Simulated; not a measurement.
# Be9O8, r2SCAN: a self-consistent calculation at fixed positions

Program: an electronic-structure code (development build), plane waves with its own PAW datasets. The cell is a slab in vacuum. It was generated, and needn't be a real material.

## Input

Lengths are in Å, energies in eV and positions fractional. Keys for the starting density, mixing and convergence are left out.

```yaml
crystal:
  lattice:
    - [8.12063444, 0.0, 0.0]
    - [-4.06031722, 7.03267572, 0.0]
    - [0.0, 0.0, 12.0]
  atoms:
    - { symbol: Be, position: [0.996822626, 0.998411313, 0.5], spin: 0.3333 }
    - { symbol: Be, position: [0.0, 0.333333333, 0.5] }
    - { symbol: Be, position: [0.0, 0.666666667, 0.5] }
    - { symbol: Be, position: [0.333333333, 0.0, 0.5] }
    - { symbol: Be, position: [0.333333333, 0.333333333, 0.5] }
    - { symbol: Be, position: [0.333333333, 0.666666667, 0.5] }
    - { symbol: Be, position: [0.668255354, 0.998411313, 0.5], spin: 0.3333 }
    - { symbol: Be, position: [0.666666667, 0.333333333, 0.5] }
    - { symbol: Be, position: [0.668255354, 0.669844041, 0.5], spin: 0.3333 }
    - { symbol: O, position: [0.111111111, 0.222222222, 0.5] }
    - { symbol: O, position: [0.111111111, 0.555555556, 0.5] }
    - { symbol: O, position: [0.111111111, 0.888888889, 0.5] }
    - { symbol: O, position: [0.444444444, 0.222222222, 0.5] }
    - { symbol: O, position: [0.444444444, 0.555555556, 0.5] }
    - { symbol: O, position: [0.444444444, 0.888888889, 0.5] }
    - { symbol: O, position: [0.777777778, 0.222222222, 0.5] }
    - { symbol: O, position: [0.777777778, 0.555555556, 0.5] }
kpoints:
  mp_grid: { grid: [3, 3, 1], shift: [0.0, 0.0, 0.0] }
magnetization:
  spin_polarized: true
scf:
  occupations: { method: fermi_dirac, width: 0.0181 }
hamiltonian:
  pseudopotentials: { kind: paw }
  xc: r2scan
basis:
  ecutwfc: 500
total_charge: 1
```

## Result

- Free energy: -5406.7288 eV per cell, -318.0429 eV per atom (its zero depends on the PAW datasets)
- Energy extrapolated to zero smearing: -5406.7288 eV per cell
- Valence electrons: 65
- k-points at the start of the run: 3
- Spin: collinear
- Total spin moment of the cell: about 1.0 μB

Electrons near each atom are the smooth valence density's integral over a sphere (radii in Å: Be 1.31, O 0.95). The spheres may overlap, only waves up to 11 Å⁻¹ are summed, and the values aren't ionic charges. The spin moments are the program's own, from other spheres that don't overlap.

| Atom | Electrons | Spin moment, μB |
|---|---|---|
| Be 1 | 3.19 | 0.03 |
| Be 2 | 4.42 | 0.00 |
| Be 3 | 4.42 | 0.00 |
| Be 4 | 4.38 | 0.00 |
| Be 5 | 4.38 | 0.00 |
| Be 6 | 4.42 | 0.00 |
| Be 7 | 3.19 | 0.03 |
| Be 8 | 4.38 | 0.00 |
| Be 9 | 3.19 | 0.03 |
| O 10 | 5.91 | 0.02 |
| O 11 | 5.93 | 0.00 |
| O 12 | 5.91 | 0.02 |
| O 13 | 5.93 | 0.00 |
| O 14 | 5.91 | 0.02 |
| O 15 | 5.91 | 0.02 |
| O 16 | 5.91 | 0.02 |
| O 17 | 5.91 | 0.02 |

Long-wave Fourier components of the smooth valence density, as its integral over the cell times exp(-iG·r), in electrons:

| h k l | d, Å | Re | Im |
|---|---|---|---|
| 0 0 1 | 12.000 | -63.0 | 0.00 |
| 0 1 0 | 7.033 | -4.61 | -3.85 |
| 1 0 0 | 7.033 | -1.02 | -5.92 |
| 1 -1 0 | 7.033 | -4.61 | -3.85 |
| 0 1 1 | 6.067 | 4.51 | 3.76 |
| 0 1 -1 | 6.067 | 4.51 | 3.76 |
| 1 0 1 | 6.067 | 1.00 | 5.79 |
| 1 0 -1 | 6.067 | 1.00 | 5.79 |
| 1 -1 1 | 6.067 | 4.51 | 3.76 |
| 1 -1 -1 | 6.067 | 4.51 | 3.76 |
| 0 0 2 | 6.000 | 57.6 | 0.00 |
| 0 1 2 | 4.564 | -4.23 | -3.53 |
| 0 1 -2 | 4.564 | -4.23 | -3.53 |
| 1 0 2 | 4.564 | -0.94 | -5.43 |

This state isn't known to be the ground state.
